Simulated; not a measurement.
# CoGa2S4, r2SCAN: a self-consistent calculation at fixed positions

Program: an electronic-structure code (development build), plane waves with its own PAW datasets. The cell is a crystal's, with a point defect. It was generated, and needn't be a real material.

## Input

Lengths are in Å, energies in eV and positions fractional. Keys for the starting density, mixing and convergence are left out.

```yaml
crystal:
  lattice:
    - [3.60255, 0.10046, -0.171826]
    - [-1.714274, 3.076902, 0.036777]
    - [-0.566922, -0.1872, 11.716515]
  atoms:
    - { symbol: Co, position: [0.9927, 0.005071, 0.500574] }
    - { symbol: Ga, position: [0.334061, 0.68217, 0.206411] }
    - { symbol: S, position: [0.684544, 0.323146, 0.794103] }
    - { symbol: S, position: [0.336252, 0.673403, 0.86833] }
    - { symbol: S, position: [0.666333, 0.32268, 0.127983] }
    - { symbol: S, position: [0.312726, 0.655026, 0.391989] }
    - { symbol: Ga, position: [0.650662, 0.301041, 0.613257] }
kpoints:
  mp_grid: { grid: [6, 6, 2], shift: [0.0, 0.0, 0.5] }
magnetization:
  spin_polarized: false
scf:
  occupations: { method: fermi_dirac, width: 0.0456 }
  lower_state_search: "off"
hamiltonian:
  pseudopotentials: { kind: paw }
  xc: r2scan
basis:
  ecutwfc: 500
```

## Result

- Free energy: -16334.2880 eV per cell, -2333.4697 eV per atom (its zero depends on the PAW datasets)
- Energy extrapolated to zero smearing: -16334.2683 eV per cell
- Valence electrons: 67
- k-points at the start of the run: 36
- Spin: not polarised

Electrons near each atom are the smooth valence density's integral over a sphere (radii in Å: Co 1.39, Ga 1.40, S 1.32). The spheres may overlap, only waves up to 11 Å⁻¹ are summed, and the values aren't ionic charges.

| Atom | Electrons |
|---|---|
| Co 1 | 16.60 |
| Ga 2 | 12.45 |
| S 3 | 5.59 |
| S 4 | 5.35 |
| S 5 | 5.47 |
| S 6 | 5.42 |
| Ga 7 | 12.31 |

Long-wave Fourier components of the smooth valence density, as its integral over the cell times exp(-iG·r), in electrons:

| h k l | d, Å | Re | Im |
|---|---|---|---|
| 0 0 1 | 11.673 | -17.9 | -1.83 |
| 0 0 2 | 5.836 | 3.94 | -10.4 |
| 0 0 3 | 3.891 | -22.4 | 9.92 |
| 1 0 0 | 3.184 | -2.30 | 0.14 |
| 1 0 -1 | 3.151 | 1.63 | -6.36 |
| 0 1 0 | 3.123 | 0.85 | -1.11 |
| 1 -1 0 | 3.041 | -3.99 | 1.20 |
| 0 1 -1 | 3.038 | -26.1 | 5.10 |
| 1 0 1 | 2.998 | -23.9 | -4.94 |
| 0 1 1 | 2.996 | 1.42 | 8.44 |
| 1 -1 -1 | 2.991 | -23.1 | 3.22 |
| 1 0 -2 | 2.918 | 7.70 | -0.06 |
| 0 0 4 | 2.918 | 1.90 | 3.64 |
| 1 -1 1 | 2.896 | 0.70 | 5.40 |

This state isn't known to be the ground state.
